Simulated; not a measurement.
# Ga2CaAl2, PBE: a self-consistent calculation at fixed positions

Program: an electronic-structure code (development build), plane waves with its own PAW datasets. The cell is a slab in vacuum. It was generated, and needn't be a real material.

## Input

Lengths are in Å, energies in eV and positions fractional. Keys for the starting density, mixing and convergence are left out.

```yaml
crystal:
  lattice:
    - [4.193884, 0.0, 0.0]
    - [-2.06467, -5.748466, 0.0]
    - [0.0, 0.0, 14.330912]
  atoms:
    - { symbol: Ga, position: [0.783523, 0.446913, 0.263496] }
    - { symbol: Ga, position: [0.386492, 0.754053, 0.036964] }
    - { symbol: Ca, position: [0.021376, 0.121109, 0.144071] }
    - { symbol: Al, position: [0.427883, 0.704156, 0.19759] }
    - { symbol: Al, position: [0.764719, 0.534408, 0.091374] }
kpoints:
  mp_grid: { grid: [5, 3, 1], shift: [0.5, 0.0, 0.0] }
magnetization:
  spin_polarized: false
scf:
  occupations: { method: fermi_dirac }
  lower_state_search: "off"
hamiltonian:
  pseudopotentials: { kind: paw }
  xc: pbe
basis:
  ecutwfc: 420
```

## Result

- Free energy: -10456.0265 eV per cell, -2091.2053 eV per atom (its zero depends on the PAW datasets)
- Energy extrapolated to zero smearing: -10455.9733 eV per cell
- Valence electrons: 42
- k-points at the start of the run: 8
- Spin: not polarised

Electrons near each atom are the smooth valence density's integral over a sphere (radii in Å: Ga 1.40, Ca 1.40, Al 1.40). The spheres may overlap, only waves up to 11 Å⁻¹ are summed, and the values aren't ionic charges.

| Atom | Electrons |
|---|---|
| Ga 1 | 11.86 |
| Ga 2 | 12.03 |
| Ca 3 | 8.40 |
| Al 4 | 2.13 |
| Al 5 | 2.15 |

Long-wave Fourier components of the smooth valence density, as its integral over the cell times exp(-iG·r), in electrons:

| h k l | d, Å | Re | Im |
|---|---|---|---|
| 0 0 1 | 14.331 | 20.5 | -27.3 |
| 0 0 2 | 7.165 | -4.03 | -15.3 |
| 0 1 0 | 5.748 | -7.23 | 4.50 |
| 0 1 1 | 5.335 | -0.47 | 16.5 |
| 0 1 -1 | 5.335 | 6.51 | 1.33 |
| 0 0 3 | 4.777 | 2.66 | -0.28 |
| 0 1 2 | 4.484 | 10.5 | 8.00 |
| 0 1 -2 | 4.484 | 7.09 | 18.8 |
| 1 0 0 | 3.947 | 0.06 | 3.12 |
| 1 -1 0 | 3.933 | -6.92 | 2.77 |
| 1 0 1 | 3.805 | 3.98 | -11.6 |
| 1 0 -1 | 3.805 | -11.7 | -2.48 |
| 1 -1 1 | 3.793 | -6.35 | 12.6 |
| 1 -1 -1 | 3.793 | 0.51 | 7.09 |

This state isn't known to be the ground state.
